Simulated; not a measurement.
# Rb4Pb2P4, a composed functional: a self-consistent calculation at fixed positions

Program: an electronic-structure code (development build), plane waves with its own PAW datasets. The cell is a known structure type with other elements put in, at an estimated volume. It was generated, and needn't be a real material.

## Input

Lengths are in Å, energies in eV and positions fractional. Keys for the starting density, mixing and convergence are left out.

```yaml
crystal:
  lattice:
    - [0.0, 0.0, 6.85271]
    - [6.897131, -3.679062, 3.426355]
    - [6.897131, 3.679062, -3.426355]
  atoms:
    - { symbol: Rb, position: [0.3417, 0.0125, 0.6959] }
    - { symbol: Rb, position: [0.6583, 0.9875, 0.3041] }
    - { symbol: Rb, position: [0.1583, 0.6959, 0.0125] }
    - { symbol: Rb, position: [0.8417, 0.3041, 0.9875] }
    - { symbol: Pb, position: [0.25, 0.5, 0.5] }
    - { symbol: Pb, position: [0.75, 0.5, 0.5] }
    - { symbol: P, position: [0.3189, 0.7838, 0.4216] }
    - { symbol: P, position: [0.6811, 0.2162, 0.5784] }
    - { symbol: P, position: [0.1811, 0.4216, 0.7838] }
    - { symbol: P, position: [0.8189, 0.5784, 0.2162] }
kpoints:
  mp_grid: { grid: [2, 2, 2], shift: [0, 0, 0] }
magnetization:
  spin_polarized: false
scf:
  occupations: { method: fermi_dirac }
hamiltonian:
  pseudopotentials: { kind: paw }
  xc:
    exchange: pbe
    correlation: pbe
    exx: { coeff: 0.443, omega: 0.138 }
basis:
  ecutwfc: 420
```

## Result

The hybrid ran on the mesh above. Its free energy and density were then corrected to a 4×3×3 mesh, by adding the change that a PBE run showed between the two meshes.

- Free energy: -39941.4149 eV per cell, -3994.1415 eV per atom (its zero depends on the PAW datasets)
- Valence electrons: 84
- k-points at the start of the run: 5
- Spin: not polarised

Electrons near each atom are the smooth valence density's integral over a sphere (radii in Å: Rb 1.40, Pb 1.40, P 1.39). The spheres may overlap, only waves up to 11 Å⁻¹ are summed, and the values aren't ionic charges.

| Atom | Electrons |
|---|---|
| Rb 1 | 7.47 |
| Rb 2 | 7.47 |
| Rb 3 | 7.47 |
| Rb 4 | 7.47 |
| Pb 5 | 12.16 |
| Pb 6 | 12.16 |
| P 7 | 4.42 |
| P 8 | 4.42 |
| P 9 | 4.42 |
| P 10 | 4.42 |

Long-wave Fourier components of the smooth valence density, as its integral over the cell times exp(-iG·r), in electrons:

| h k l | d, Å | Re | Im |
|---|---|---|---|
| 0 1 1 | 6.897 | 21.4 | 0.00 |
| 0 1 0 | 6.492 | -19.8 | 0.00 |
| 0 0 1 | 6.492 | -19.8 | 0.00 |
| 1 0 -2 | 4.056 | 7.69 | 0.00 |
| 1 2 0 | 4.056 | -7.69 | 0.00 |
| 1 1 1 | 4.056 | 7.69 | 0.00 |
| 1 -1 -1 | 4.056 | -7.69 | 0.00 |
| 0 2 1 | 3.899 | -27.6 | 0.00 |
| 0 1 2 | 3.899 | -27.6 | 0.00 |
| 0 1 -1 | 3.679 | 2.74 | 0.00 |
| 0 2 2 | 3.449 | -7.74 | 0.00 |
| 2 1 -1 | 3.426 | 12.6 | 0.00 |
| 0 2 0 | 3.246 | 16.3 | 0.00 |
| 0 0 2 | 3.246 | 16.3 | 0.00 |

This state isn't known to be the ground state.
